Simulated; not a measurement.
# Br6Ti2, a composed functional: a self-consistent calculation at fixed positions

Program: an electronic-structure code (development build), plane waves with its own PAW datasets. The cell matches entry 1535636 of the Crystallography Open Database, at 0.974 times its volume per atom.

## Input

Lengths are in Å, energies in eV and positions fractional. Keys for the starting density, mixing and convergence are left out.

```yaml
crystal:
  lattice:
    - [6.420905, 0.0, 0.0]
    - [-3.210452, 5.560674, 0.0]
    - [-3.210452, 1.853558, 6.155931]
  atoms:
    - { symbol: Br, position: [0.7321, 0.9209, 0.2391] }
    - { symbol: Br, position: [0.0791, 0.5721, 0.2391] }
    - { symbol: Br, position: [0.4279, 0.2679, 0.2391] }
    - { symbol: Br, position: [0.2679, 0.0791, 0.7609] }
    - { symbol: Br, position: [0.9209, 0.4279, 0.7609] }
    - { symbol: Br, position: [0.5721, 0.7321, 0.7609] }
    - { symbol: Ti, position: [0.3336, 0.6664, 0.0008] }
    - { symbol: Ti, position: [0.6664, 0.3336, 0.9992] }
kpoints:
  mp_grid: { grid: [4, 4, 3], shift: [0.5, 0.5, 0.5] }
magnetization:
  spin_polarized: false
scf:
  occupations: { method: fermi_dirac }
  lower_state_search: "off"
hamiltonian:
  pseudopotentials: { kind: paw }
  xc: { exchange: r2scan, correlation: pbesol }
basis:
  ecutwfc: 500
```

## Result

- Free energy: -21821.7701 eV per cell, -2727.7213 eV per atom (its zero depends on the PAW datasets)
- Energy extrapolated to zero smearing: -21821.5994 eV per cell
- Valence electrons: 66
- k-points at the start of the run: 24
- Spin: not polarised

Electrons near each atom are the smooth valence density's integral over a sphere (radii in Å: Br 1.40, Ti 1.40). The spheres may overlap, only waves up to 11 Å⁻¹ are summed, and the values aren't ionic charges.

| Atom | Electrons |
|---|---|
| Br 1 | 6.18 |
| Br 2 | 6.18 |
| Br 3 | 6.18 |
| Br 4 | 6.18 |
| Br 5 | 6.18 |
| Br 6 | 6.18 |
| Ti 7 | 10.76 |
| Ti 8 | 10.76 |

Long-wave Fourier components of the smooth valence density, as its integral over the cell times exp(-iG·r), in electrons:

| h k l | d, Å | Re | Im |
|---|---|---|---|
| 0 0 1 | 6.156 | 22.8 | 0.00 |
| 1 -1 -1 | 5.324 | -11.2 | 0.00 |
| 0 1 0 | 5.324 | -11.2 | 0.00 |
| 1 0 0 | 5.324 | -11.2 | 0.00 |
| 1 0 -1 | 4.764 | -10.1 | 0.00 |
| 0 1 1 | 4.764 | -10.1 | 0.00 |
| 1 -1 0 | 4.764 | -10.1 | 0.00 |
| 0 1 -1 | 3.552 | -7.58 | 0.00 |
| 1 -1 -2 | 3.552 | -7.58 | 0.00 |
| 1 0 1 | 3.552 | -7.58 | 0.00 |
| 1 -2 -1 | 3.211 | 5.55 | 0.00 |
| 2 -1 -1 | 3.211 | 5.55 | 0.00 |
| 1 1 0 | 3.211 | 5.55 | 0.00 |
| 0 0 2 | 3.078 | -3.15 | 0.00 |

This state isn't known to be the ground state.
